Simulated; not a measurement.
# H4As2O8K2, PBE: a self-consistent calculation at fixed positions

Program: an electronic-structure code (development build), plane waves with its own PAW datasets. The cell is a known structure type with other elements put in, at an estimated volume. It was generated, and needn't be a real material.

## Input

Lengths are in Å, energies in eV and positions fractional. Keys for the starting density, mixing and convergence are left out.

```yaml
crystal:
  lattice:
    - [7.863687, 0.0, 0.0]
    - [0.0, 6.337897, 0.0]
    - [-1.479071, 0.0, 4.626178]
  atoms:
    - { symbol: H, position: [0.353342, 0.749308, 0.180926] }
    - { symbol: H, position: [0.646658, 0.249308, 0.819074] }
    - { symbol: As, position: [0.23901, 0.763, 0.5288] }
    - { symbol: As, position: [0.76099, 0.263, 0.4712] }
    - { symbol: H, position: [0.0, 0.5, 0.5] }
    - { symbol: H, position: [0.0, 0.0, 0.5] }
    - { symbol: O, position: [0.3237, 0.7556, 0.8463] }
    - { symbol: O, position: [0.6763, 0.2556, 0.1537] }
    - { symbol: O, position: [0.3942, 0.753, 0.3894] }
    - { symbol: O, position: [0.6058, 0.253, 0.6106] }
    - { symbol: K, position: [0.26471, 0.25, 0.03156] }
    - { symbol: K, position: [0.73529, 0.75, 0.96844] }
    - { symbol: O, position: [0.124, 0.942, 0.4007] }
    - { symbol: O, position: [0.876, 0.442, 0.5993] }
    - { symbol: O, position: [0.136, 0.546, 0.433] }
    - { symbol: O, position: [0.864, 0.046, 0.567] }
kpoints:
  mp_grid: { grid: [3, 3, 4], shift: [0.5, 0.0, 0.0] }
magnetization:
  spin_polarized: false
scf:
  occupations: { method: fermi_dirac }
  lower_state_search: "off"
hamiltonian:
  pseudopotentials: { kind: paw }
  xc: pbe
basis:
  ecutwfc: 420
```

## Result

- Free energy: -17384.6613 eV per cell, -1086.5413 eV per atom (its zero depends on the PAW datasets)
- Energy extrapolated to zero smearing: -17384.6613 eV per cell
- Valence electrons: 100
- k-points at the start of the run: 14
- Spin: not polarised

Electrons near each atom are the smooth valence density's integral over a sphere (radii in Å: H 0.66, As 1.40, O 0.95, K 1.40). The spheres may overlap, only waves up to 11 Å⁻¹ are summed, and the values aren't ionic charges.

| Atom | Electrons |
|---|---|
| H 1 | 1.08 |
| H 2 | 1.08 |
| As 3 | 19.89 |
| As 4 | 19.89 |
| H 5 | 0.73 |
| H 6 | 0.73 |
| O 7 | 6.11 |
| O 8 | 6.11 |
| O 9 | 6.15 |
| O 10 | 6.15 |
| K 11 | 7.76 |
| K 12 | 7.76 |
| O 13 | 6.19 |
| O 14 | 6.19 |
| O 15 | 5.97 |
| O 16 | 5.97 |

Long-wave Fourier components of the smooth valence density, as its integral over the cell times exp(-iG·r), in electrons:

| h k l | d, Å | Re | Im |
|---|---|---|---|
| 1 0 0 | 7.490 | 2.64 | 0.00 |
| 1 1 0 | 4.838 | 33.6 | -1.65 |
| 1 -1 0 | 4.838 | -33.6 | -1.65 |
| 0 0 1 | 4.626 | -32.2 | 0.00 |
| 1 0 -1 | 4.614 | -10.2 | 0.00 |
| 2 0 0 | 3.745 | -37.6 | 0.00 |
| 0 1 1 | 3.737 | -3.87 | -1.09 |
| 0 1 -1 | 3.737 | 3.87 | 1.09 |
| 1 1 -1 | 3.730 | -36.6 | 1.66 |
| 1 -1 -1 | 3.730 | 36.6 | 1.66 |
| 1 0 1 | 3.489 | -15.0 | 0.00 |
| 2 0 -1 | 3.474 | 12.8 | 0.00 |
| 2 1 0 | 3.224 | -7.05 | 0.37 |
| 2 -1 0 | 3.224 | 7.05 | 0.37 |

This state isn't known to be the ground state.
